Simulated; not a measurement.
# BHgF3, HSE06 with spin-orbit coupling: a self-consistent calculation at fixed positions

Program: an electronic-structure code (development build), plane waves with its own PAW datasets. The cell is a known structure type with other elements put in, at an estimated volume. It was generated, and needn't be a real material.

## Input

Lengths are in Å, energies in eV and positions fractional. Keys for the starting density, mixing and convergence are left out.

```yaml
crystal:
  lattice:
    - [3.874466, 0.0, 0.0]
    - [0.0, 3.874466, 0.0]
    - [0.0, 0.0, 3.874466]
  atoms:
    - { symbol: B, position: [0.0, 0.0, 0.0] }
    - { symbol: Hg, position: [0.5, 0.5, 0.5] }
    - { symbol: F, position: [0.0, 0.5, 0.5] }
    - { symbol: F, position: [0.5, 0.0, 0.5] }
    - { symbol: F, position: [0.5, 0.5, 0.0] }
kpoints:
  mp_grid: { grid: [3, 3, 3], shift: [0, 0, 0] }
magnetization:
  noncollinear: true
  spin_orbit: true
scf:
  occupations: { method: fermi_dirac, width: 0.0158 }
hamiltonian:
  pseudopotentials: { kind: paw_fr }
  xc: hse06
basis:
  ecutwfc: 420
```

## Result

The hybrid ran on the mesh above. Its free energy and density were then corrected to a 5×5×5 mesh, by adding the change that a PBE run showed between the two meshes.

- Free energy: -16400.0179 eV per cell, -3280.0036 eV per atom (its zero depends on the PAW datasets)
- Valence electrons: 44
- k-points at the start of the run: 4
- Spin: spinor wavefunctions, with every site's spin moment under 0.01 μB

Electrons near each atom are the smooth valence density's integral over a sphere (radii in Å: B 1.15, Hg 1.40, F 0.96). The spheres may overlap, only waves up to 11 Å⁻¹ are summed, and the values aren't ionic charges.

| Atom | Electrons |
|---|---|
| B 1 | 1.70 |
| Hg 2 | 19.90 |
| F 3 | 6.90 |
| F 4 | 6.90 |
| F 5 | 6.90 |

Long-wave Fourier components of the smooth valence density, as its integral over the cell times exp(-iG·r), in electrons:

| h k l | d, Å | Re | Im |
|---|---|---|---|
| 0 0 1 | 3.874 | -19.4 | 0.00 |
| 0 1 0 | 3.874 | -19.4 | 0.00 |
| 1 0 0 | 3.874 | -19.4 | 0.00 |
| 0 1 1 | 2.740 | 7.22 | 0.00 |
| 0 1 -1 | 2.740 | 7.22 | 0.00 |
| 1 0 1 | 2.740 | 7.22 | 0.00 |
| 1 0 -1 | 2.740 | 7.22 | 0.00 |
| 1 1 0 | 2.740 | 7.22 | 0.00 |
| 1 -1 0 | 2.740 | 7.22 | 0.00 |
| 1 1 1 | 2.237 | 4.68 | 0.00 |
| 1 1 -1 | 2.237 | 4.68 | 0.00 |
| 1 -1 1 | 2.237 | 4.68 | 0.00 |
| 1 -1 -1 | 2.237 | 4.68 | 0.00 |
| 0 0 2 | 1.937 | 19.5 | 0.00 |

This state isn't known to be the ground state.
